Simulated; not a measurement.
# PtF6Bi, r2SCAN: a self-consistent calculation at fixed positions

Program: an electronic-structure code (development build), plane waves with its own PAW datasets. The cell is a known structure type with other elements put in, then strained and with its atoms displaced. It was generated, and needn't be a real material.

## Input

Lengths are in Å, energies in eV and positions fractional. Keys for the starting density, mixing and convergence are left out.

```yaml
crystal:
  lattice:
    - [5.131661, 0.019569, -0.052423]
    - [-2.548883, 4.521334, 0.071622]
    - [-2.60947, 1.549888, 5.051668]
  atoms:
    - { symbol: Pt, position: [0.019338, 0.04138, 0.020091] }
    - { symbol: F, position: [0.255956, 0.100594, 0.812012] }
    - { symbol: F, position: [0.938327, 0.401598, 0.809921] }
    - { symbol: F, position: [0.679675, 0.784452, 0.80738] }
    - { symbol: F, position: [0.770063, 0.969687, 0.191529] }
    - { symbol: F, position: [0.084684, 0.578071, 0.283288] }
    - { symbol: F, position: [0.358269, 0.191514, 0.260558] }
    - { symbol: Bi, position: [0.529744, 0.462916, 0.592632] }
kpoints:
  mp_grid: { grid: [4, 4, 4], shift: [0.0, 0.5, 0.0] }
magnetization:
  spin_polarized: false
scf:
  occupations: { method: fermi_dirac, width: 0.028 }
  lower_state_search: "off"
hamiltonian:
  pseudopotentials: { kind: paw }
  xc: r2scan
basis:
  ecutwfc: 500
```

## Result

- Free energy: -29800.0790 eV per cell, -3725.0099 eV per atom (its zero depends on the PAW datasets)
- Energy extrapolated to zero smearing: -29800.0739 eV per cell
- Valence electrons: 75
- k-points at the start of the run: 32
- Spin: not polarised

Electrons near each atom are the smooth valence density's integral over a sphere (radii in Å: Pt 1.40, F 0.96, Bi 1.40). The spheres may overlap, only waves up to 11 Å⁻¹ are summed, and the values aren't ionic charges.

| Atom | Electrons |
|---|---|
| Pt 1 | 18.45 |
| F 2 | 6.85 |
| F 3 | 6.92 |
| F 4 | 6.81 |
| F 5 | 6.85 |
| F 6 | 6.68 |
| F 7 | 6.88 |
| Bi 8 | 12.79 |

Long-wave Fourier components of the smooth valence density, as its integral over the cell times exp(-iG·r), in electrons:

| h k l | d, Å | Re | Im |
|---|---|---|---|
| 0 0 1 | 5.009 | 12.6 | 3.31 |
| 0 1 0 | 4.314 | 7.13 | -8.68 |
| 1 -1 -1 | 4.299 | 5.27 | 0.77 |
| 1 0 0 | 4.284 | 8.52 | 0.20 |
| 0 1 1 | 3.914 | 24.0 | -9.81 |
| 1 0 -1 | 3.861 | 26.0 | 6.82 |
| 1 -1 0 | 3.784 | 22.2 | -1.23 |
| 1 -1 -2 | 2.910 | 10.7 | 11.1 |
| 1 0 1 | 2.868 | 12.4 | -4.02 |
| 0 1 -1 | 2.864 | 19.1 | 4.89 |
| 1 1 0 | 2.612 | -3.06 | -1.66 |
| 1 -2 -1 | 2.594 | 3.65 | 2.65 |
| 2 -1 -1 | 2.565 | 3.84 | 0.19 |
| 0 1 2 | 2.528 | 3.06 | -0.97 |

This state isn't known to be the ground state.
